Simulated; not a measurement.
# Yb2La2O4, PBE +U: a self-consistent calculation at fixed positions

Program: an electronic-structure code (development build), plane waves with its own PAW datasets. The cell is a known structure type with other elements put in, at an estimated volume. It was generated, and needn't be a real material.

## Input

Lengths are in Å, energies in eV and positions fractional. Keys for the starting density, mixing and convergence are left out.

```yaml
crystal:
  lattice:
    - [3.57453134, 6.19126178, 0.0]
    - [-1.78726567, 3.09563089, 0.0]
    - [-1.78726567, 1.0318736, 5.84259747]
  atoms:
    - { symbol: Yb, position: [0.25, 0.0, 0.5], spin: 1.0 }
    - { symbol: Yb, position: [0.75, 0.0, 0.5], spin: -1.0 }
    - { symbol: La, position: [0.0, 0.0, 0.0] }
    - { symbol: La, position: [0.5, 0.0, 0.0] }
    - { symbol: O, position: [0.132, 0.472, 0.792] }
    - { symbol: O, position: [0.632, 0.472, 0.792] }
    - { symbol: O, position: [0.368, 0.528, 0.208] }
    - { symbol: O, position: [0.868, 0.528, 0.208] }
kpoints:
  mp_grid: { grid: [3, 6, 3], shift: [0.5, 0.0, 0.5] }
magnetization:
  spin_polarized: true
scf:
  occupations: { method: cold, width: 0.0364 }
hamiltonian:
  pseudopotentials: { kind: paw }
  xc: pbe
  hubbard:
    projectors: all-electron-ortho-atomic
    sites: [{ species: Yb, l: f, u_eff: 4.43 }]
basis:
  ecutwfc: 420
```

## Result

- Free energy: -42369.7756 eV per cell, -5296.2220 eV per atom (its zero depends on the PAW datasets)
- Energy extrapolated to zero smearing: -42369.7756 eV per cell
- Valence electrons: 94
- k-points at the start of the run: 28
- Spin: collinear
- Total spin moment of the cell: about -0.7 μB

Electrons near each atom are the smooth valence density's integral over a sphere (radii in Å: Yb 1.40, La 1.40, O 0.95). The spheres may overlap, only waves up to 11 Å⁻¹ are summed, and the values aren't ionic charges. The spin moments are the program's own, from other spheres that don't overlap.

| Atom | Electrons | Spin moment, μB |
|---|---|---|
| Yb 1 | 22.15 | -0.06 |
| Yb 2 | 22.15 | -0.06 |
| La 3 | 8.50 | -0.04 |
| La 4 | 8.50 | -0.04 |
| O 5 | 5.66 | -0.01 |
| O 6 | 5.66 | -0.01 |
| O 7 | 5.66 | -0.01 |
| O 8 | 5.66 | -0.01 |

Long-wave Fourier components of the smooth valence density, as its integral over the cell times exp(-iG·r), in electrons:

| h k l | d, Å | Re | Im |
|---|---|---|---|
| 0 0 1 | 5.843 | -20.4 | 0.00 |
| 2 0 0 | 3.049 | -26.6 | 0.00 |
| 2 1 0 | 3.049 | -26.6 | 0.00 |
| 0 1 1 | 3.049 | -26.5 | 0.00 |
| 0 0 2 | 2.921 | 25.2 | 0.00 |
| 2 0 -1 | 2.919 | 22.9 | 0.00 |
| 0 1 0 | 2.919 | 22.9 | 0.00 |
| 2 1 1 | 2.919 | 22.9 | 0.00 |
| 2 0 1 | 2.528 | 50.4 | 0.00 |
| 0 1 2 | 2.528 | 50.4 | 0.00 |
| 2 1 -1 | 2.528 | 50.4 | 0.00 |
| 2 0 -2 | 2.320 | -29.2 | 0.00 |
| 0 1 -1 | 2.320 | -29.3 | 0.00 |
| 2 1 2 | 2.320 | -29.3 | 0.00 |

This state isn't known to be the ground state.
